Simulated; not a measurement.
# In4S6, PBE: a self-consistent calculation at fixed positions

Program: an electronic-structure code (development build), plane waves with its own PAW datasets. The cell is a known structure type with other elements put in, at an estimated volume. It was generated, and needn't be a real material.

## Input

Lengths are in Å, energies in eV and positions fractional. Keys for the starting density, mixing and convergence are left out.

```yaml
crystal:
  lattice:
    - [6.782672, 0.0, 0.0]
    - [-3.391336, 5.873966, 0.0]
    - [-3.391336, 1.957985, 6.091847]
  atoms:
    - { symbol: In, position: [0.35007, 0.64993, 0.05021] }
    - { symbol: In, position: [0.14993, 0.85007, 0.44979] }
    - { symbol: In, position: [0.64993, 0.35007, 0.94979] }
    - { symbol: In, position: [0.85007, 0.14993, 0.55021] }
    - { symbol: S, position: [0.5526, 0.75, 0.75] }
    - { symbol: S, position: [0.25, 0.0526, 0.75] }
    - { symbol: S, position: [0.9474, 0.4474, 0.75] }
    - { symbol: S, position: [0.4474, 0.25, 0.25] }
    - { symbol: S, position: [0.75, 0.9474, 0.25] }
    - { symbol: S, position: [0.0526, 0.5526, 0.25] }
kpoints:
  mp_grid: { grid: [3, 3, 3], shift: [0.0, 0.0, 0.0] }
magnetization:
  spin_polarized: false
scf:
  occupations: { method: fermi_dirac, width: 0.1345 }
  lower_state_search: "off"
hamiltonian:
  pseudopotentials: { kind: paw }
  xc: pbe
basis:
  ecutwfc: 420
```

## Result

- Free energy: -27808.8771 eV per cell, -2780.8877 eV per atom (its zero depends on the PAW datasets)
- Energy extrapolated to zero smearing: -27808.8517 eV per cell
- Valence electrons: 88
- k-points at the start of the run: 6
- Spin: not polarised

Electrons near each atom are the smooth valence density's integral over a sphere (radii in Å: In 1.40, S 1.32). The spheres may overlap, only waves up to 11 Å⁻¹ are summed, and the values aren't ionic charges.

| Atom | Electrons |
|---|---|
| In 1 | 11.29 |
| In 2 | 11.29 |
| In 3 | 11.29 |
| In 4 | 11.29 |
| S 5 | 5.25 |
| S 6 | 5.25 |
| S 7 | 5.25 |
| S 8 | 5.25 |
| S 9 | 5.25 |
| S 10 | 5.25 |

Long-wave Fourier components of the smooth valence density, as its integral over the cell times exp(-iG·r), in electrons:

| h k l | d, Å | Re | Im |
|---|---|---|---|
| 0 1 1 | 4.941 | -15.7 | 0.00 |
| 1 0 -1 | 4.941 | -15.7 | 0.00 |
| 1 -1 0 | 4.941 | -15.7 | 0.00 |
| 1 -1 -2 | 3.606 | -25.3 | 0.00 |
| 0 1 -1 | 3.606 | -25.3 | 0.00 |
| 1 0 1 | 3.606 | -25.3 | 0.00 |
| 1 1 0 | 3.391 | 23.9 | 0.00 |
| 1 -2 -1 | 3.391 | 23.9 | 0.00 |
| 2 -1 -1 | 3.391 | 23.9 | 0.00 |
| 0 0 2 | 3.046 | 8.47 | 0.00 |
| 1 1 1 | 2.963 | 12.9 | 0.00 |
| 1 1 -1 | 2.963 | -12.9 | 0.00 |
| 1 -2 0 | 2.963 | 12.9 | 0.00 |
| 1 -2 -2 | 2.963 | -12.9 | 0.00 |

This state isn't known to be the ground state.
